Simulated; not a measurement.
# Ru2O4Ir3Dy, PBE: a self-consistent calculation at fixed positions

Program: an electronic-structure code (development build), plane waves with its own PAW datasets. The cell is a stack of two films. It was generated, and needn't be a real material.

## Input

Lengths are in Å, energies in eV and positions fractional. Keys for the starting density, mixing and convergence are left out.

```yaml
crystal:
  lattice:
    - [4.25758, -0.00363, -0.005102]
    - [0.003026, -3.538303, -0.001793]
    - [-0.011362, 0.004789, 9.461416]
  atoms:
    - { symbol: Ru, position: [0.820825, 0.36315, 0.348024] }
    - { symbol: Ru, position: [0.33215, 0.850665, 0.117395] }
    - { symbol: O, position: [0.128173, 0.345642, 0.021387] }
    - { symbol: O, position: [0.011485, 0.835713, 0.261025] }
    - { symbol: O, position: [0.522237, 0.353311, 0.207795] }
    - { symbol: O, position: [0.626936, 0.836293, 0.447254] }
    - { symbol: Ir, position: [0.582386, 0.893916, 0.619264] }
    - { symbol: Ir, position: [0.58574, 0.380871, 0.831628] }
    - { symbol: Ir, position: [0.060513, 0.889059, 0.826516] }
    - { symbol: Dy, position: [0.085826, 0.399385, 0.624518] }
kpoints:
  mp_grid: { grid: [4, 5, 2], shift: [0.5, 0.0, 0.0] }
magnetization:
  spin_polarized: false
scf:
  occupations: { method: fermi_dirac }
  lower_state_search: "off"
hamiltonian:
  pseudopotentials: { kind: paw }
  xc: pbe
basis:
  ecutwfc: 420
```

## Result

- Free energy: -60424.2850 eV per cell, -6042.4285 eV per atom (its zero depends on the PAW datasets)
- Energy extrapolated to zero smearing: -60423.8547 eV per cell
- Valence electrons: 127
- k-points at the start of the run: 20
- Spin: not polarised

Electrons near each atom are the smooth valence density's integral over a sphere (radii in Å: Ru 1.40, O 0.95, Ir 1.40, Dy 1.40). The spheres may overlap, only waves up to 11 Å⁻¹ are summed, and the values aren't ionic charges.

| Atom | Electrons |
|---|---|
| Ru 1 | 15.41 |
| Ru 2 | 15.07 |
| O 3 | 5.46 |
| O 4 | 5.63 |
| O 5 | 5.67 |
| O 6 | 5.93 |
| Ir 7 | 16.97 |
| Ir 8 | 15.89 |
| Ir 9 | 16.00 |
| Dy 10 | 18.50 |

Long-wave Fourier components of the smooth valence density, as its integral over the cell times exp(-iG·r), in electrons:

| h k l | d, Å | Re | Im |
|---|---|---|---|
| 0 0 1 | 9.461 | -5.94 | 15.9 |
| 0 0 2 | 4.731 | -17.5 | -7.91 |
| 1 0 0 | 4.258 | 2.46 | 0.95 |
| 1 0 -1 | 3.886 | -5.75 | -21.1 |
| 1 0 1 | 3.879 | -0.54 | -15.1 |
| 0 1 0 | 3.538 | -3.50 | -0.86 |
| 0 1 -1 | 3.315 | 2.40 | 2.53 |
| 0 1 1 | 3.313 | 5.92 | 2.16 |
| 1 0 -2 | 3.168 | 19.2 | -11.8 |
| 1 0 2 | 3.161 | -26.1 | 2.23 |
| 0 0 3 | 3.154 | -1.66 | 6.89 |
| 0 1 -2 | 2.835 | -5.59 | 6.81 |
| 0 1 2 | 2.832 | 9.29 | -2.83 |
| 1 1 0 | 2.724 | 1.20 | -9.13 |

This state isn't known to be the ground state.
